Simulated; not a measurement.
# Cu, a composed functional: a self-consistent calculation at fixed positions

Program: an electronic-structure code (development build), plane waves with its own PAW datasets. The system is an isolated atom, molecule or cluster in a periodic box.

## Input

Lengths are in Å, energies in eV and positions fractional. Keys for the starting density, mixing and convergence are left out.

```yaml
crystal:
  lattice:
    - [10.094558, 0.0, 0.0]
    - [0.0, 9.511859, 0.0]
    - [0.0, 0.0, 9.741576]
  atoms:
    - { symbol: Cu, position: [0.5, 0.5, 0.5], spin: 1.0 }
kpoints:
  mp_grid: { grid: [1, 1, 1], shift: [0, 0, 0] }
magnetization:
  spin_polarized: true
scf:
  occupations: { method: gaussian, width: 0.0379 }
hamiltonian:
  pseudopotentials: { kind: paw }
  xc:
    exchange: hjs_pbesol
    correlation: pbesol
    exx: { coeff: 0.289, omega: 0.191 }
basis:
  ecutwfc: 420
```

## Result

- Free energy: -6596.3556 eV per cell, -6596.3556 eV per atom (its zero depends on the PAW datasets)
- Valence electrons: 19
- k-points at the start of the run: 1
- Spin: collinear
- Total spin moment of the cell: about 1.0 μB

Electrons near each atom are the smooth valence density's integral over a sphere (radii in Å: Cu 1.40). The spheres may overlap, only waves up to 11 Å⁻¹ are summed, and the values aren't ionic charges. The spin moments are the program's own, from other spheres that don't overlap.

| Atom | Electrons | Spin moment, μB |
|---|---|---|
| Cu 1 | 17.95 | 1.00 |

Long-wave Fourier components of the smooth valence density, as its integral over the cell times exp(-iG·r), in electrons:

| h k l | d, Å | Re | Im |
|---|---|---|---|
| 1 0 0 | 10.095 | -18.5 | 0.00 |
| 0 0 1 | 9.742 | -18.4 | 0.00 |
| 0 1 0 | 9.512 | -18.4 | 0.00 |
| 1 0 1 | 7.010 | 17.9 | 0.00 |
| 1 0 -1 | 7.010 | 17.9 | 0.00 |
| 1 1 0 | 6.923 | 17.9 | 0.00 |
| 1 -1 0 | 6.923 | 17.9 | 0.00 |
| 0 1 1 | 6.806 | 17.9 | 0.00 |
| 0 1 -1 | 6.806 | 17.9 | 0.00 |
| 1 1 1 | 5.643 | -17.4 | 0.00 |
| 1 1 -1 | 5.643 | -17.4 | 0.00 |
| 1 -1 1 | 5.643 | -17.4 | 0.00 |
| 1 -1 -1 | 5.643 | -17.4 | 0.00 |
| 2 0 0 | 5.047 | 17.1 | 0.00 |

This state isn't known to be the ground state.
